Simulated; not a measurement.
# SO4Zn, r2SCAN: a self-consistent calculation at fixed positions

Program: an electronic-structure code (development build), plane waves with its own PAW datasets. The cell is a known structure type with other elements put in, at an estimated volume, with no exact symmetry. It was generated, and needn't be a real material.

## Input

Lengths are in Å, energies in eV and positions fractional. Keys for the starting density, mixing and convergence are left out.

```yaml
crystal:
  lattice:
    - [0.06986555, 3.57491569, 3.66093554]
    - [3.59941839, -0.03366243, 3.76446253]
    - [3.53900904, 3.61803432, 0.02674693]
  atoms:
    - { symbol: S, position: [0.970869, 0.034862, 0.983957] }
    - { symbol: O, position: [0.876772, 0.852208, 0.909996] }
    - { symbol: O, position: [0.882914, 0.892188, 0.336571] }
    - { symbol: O, position: [0.375601, 0.857745, 0.870482] }
    - { symbol: O, position: [0.884182, 0.343099, 0.877181] }
    - { symbol: Zn, position: [0.747743, 0.751851, 0.750432] }
kpoints:
  mp_grid: { grid: [5, 4, 4], shift: [0.0, 0.5, 0.5] }
magnetization:
  spin_polarized: false
scf:
  occupations: { method: fermi_dirac, width: 0.0107 }
  lower_state_search: "off"
hamiltonian:
  pseudopotentials: { kind: paw }
  xc: r2scan
basis:
  ecutwfc: 500
```

## Result

- Free energy: -6498.9786 eV per cell, -1083.1631 eV per atom (its zero depends on the PAW datasets)
- Energy extrapolated to zero smearing: -6498.9786 eV per cell
- Valence electrons: 42
- k-points at the start of the run: 40
- Spin: not polarised

Electrons near each atom are the smooth valence density's integral over a sphere (radii in Å: S 1.32, O 0.95, Zn 1.40). The spheres may overlap, only waves up to 11 Å⁻¹ are summed, and the values aren't ionic charges.

| Atom | Electrons |
|---|---|
| S 1 | 10.16 |
| O 2 | 6.10 |
| O 3 | 6.11 |
| O 4 | 6.07 |
| O 5 | 6.31 |
| Zn 6 | 14.91 |

Long-wave Fourier components of the smooth valence density, as the integral over the cell of the density times exp(-iG·r), in electrons:

| h k l | d, Å | Re | Im |
|---|---|---|---|
| 0 1 0 | 4.247 | 11.3 | 16.3 |
| 1 1 1 | 4.197 | 12.4 | -15.2 |
| 0 0 1 | 4.154 | 12.4 | 15.7 |
| 1 0 0 | 4.090 | 10.8 | 17.0 |
| 1 1 0 | 3.697 | -4.84 | -0.13 |
| 1 0 1 | 3.613 | -3.74 | 0.49 |
| 0 1 1 | 3.533 | -4.97 | -0.03 |
| 0 1 -1 | 2.611 | 9.34 | 1.69 |
| 1 2 1 | 2.601 | 9.39 | -1.09 |
| 2 1 1 | 2.557 | 9.21 | 0.81 |
| 1 1 2 | 2.530 | 9.44 | 1.26 |
| 1 -1 0 | 2.522 | 9.03 | 1.98 |
| 1 0 -1 | 2.509 | 9.13 | 2.19 |
| 1 2 0 | 2.251 | -4.12 | -2.92 |

This state isn't known to be the ground state.
